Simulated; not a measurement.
# Sn2S2Ni3, HSE06: a self-consistent calculation at fixed positions

Program: an electronic-structure code (development build), plane waves with its own PAW datasets. The cell matches entry 1524229 of the Crystallography Open Database, at 1.027 times its volume per atom.

## Input

Lengths are in Å, energies in eV and positions fractional. Keys for the starting density, mixing and convergence are left out.

```yaml
crystal:
  lattice:
    - [5.45282202, 0.0, 0.0]
    - [2.67017752, 4.75430785, 0.0]
    - [2.67017752, 1.56282278, 4.49010228]
  atoms:
    - { symbol: Sn, position: [0.5, 0.5, 0.5] }
    - { symbol: S, position: [0.215, 0.215, 0.215] }
    - { symbol: S, position: [0.785, 0.785, 0.785] }
    - { symbol: Sn, position: [0.0, 0.0, 0.0] }
    - { symbol: Ni, position: [0.0, 0.5, 0.5] }
    - { symbol: Ni, position: [0.5, 0.0, 0.5] }
    - { symbol: Ni, position: [0.5, 0.5, 0.0] }
kpoints:
  mp_grid: { grid: [2, 2, 2], shift: [0, 0, 0] }
magnetization:
  spin_polarized: false
scf:
  occupations: { method: fermi_dirac }
hamiltonian:
  pseudopotentials: { kind: paw }
  xc: hse06
basis:
  ecutwfc: 420
```

## Result

The hybrid ran on the mesh above. Its free energy and density were then corrected to a 4×4×4 mesh, by adding the change that a PBE run showed between the two meshes.

- Free energy: -31377.8424 eV per cell, -4482.5489 eV per atom (its zero depends on the PAW datasets)
- Valence electrons: 94
- k-points at the start of the run: 4
- Spin: not polarised

Electrons near each atom are the smooth valence density's integral over a sphere (radii in Å: Sn 1.40, S 1.32, Ni 1.38). The spheres may overlap, only waves up to 11 Å⁻¹ are summed, and the values aren't ionic charges.

| Atom | Electrons |
|---|---|
| Sn 1 | 12.13 |
| S 2 | 5.45 |
| S 3 | 5.45 |
| Sn 4 | 12.15 |
| Ni 5 | 17.94 |
| Ni 6 | 17.94 |
| Ni 7 | 17.94 |

Long-wave Fourier components of the smooth valence density, as its integral over the cell times exp(-iG·r), in electrons:

| h k l | d, Å | Re | Im |
|---|---|---|---|
| 0 0 1 | 4.490 | -13.9 | 0.00 |
| 1 0 0 | 4.490 | -13.9 | 0.00 |
| 0 1 0 | 4.490 | -13.9 | 0.00 |
| 1 1 1 | 4.429 | 42.1 | 0.00 |
| 1 0 1 | 3.875 | -2.18 | 0.00 |
| 1 1 0 | 3.875 | -2.18 | 0.00 |
| 0 1 1 | 3.875 | -2.18 | 0.00 |
| 0 1 -1 | 2.754 | 6.25 | 0.00 |
| 1 0 -1 | 2.754 | 6.25 | 0.00 |
| 1 -1 0 | 2.754 | 6.25 | 0.00 |
| 1 1 2 | 2.726 | 4.56 | 0.00 |
| 2 1 1 | 2.726 | 4.56 | 0.00 |
| 1 2 1 | 2.726 | 4.56 | 0.00 |
| 1 1 -1 | 2.348 | 36.1 | 0.00 |

This state isn't known to be the ground state.
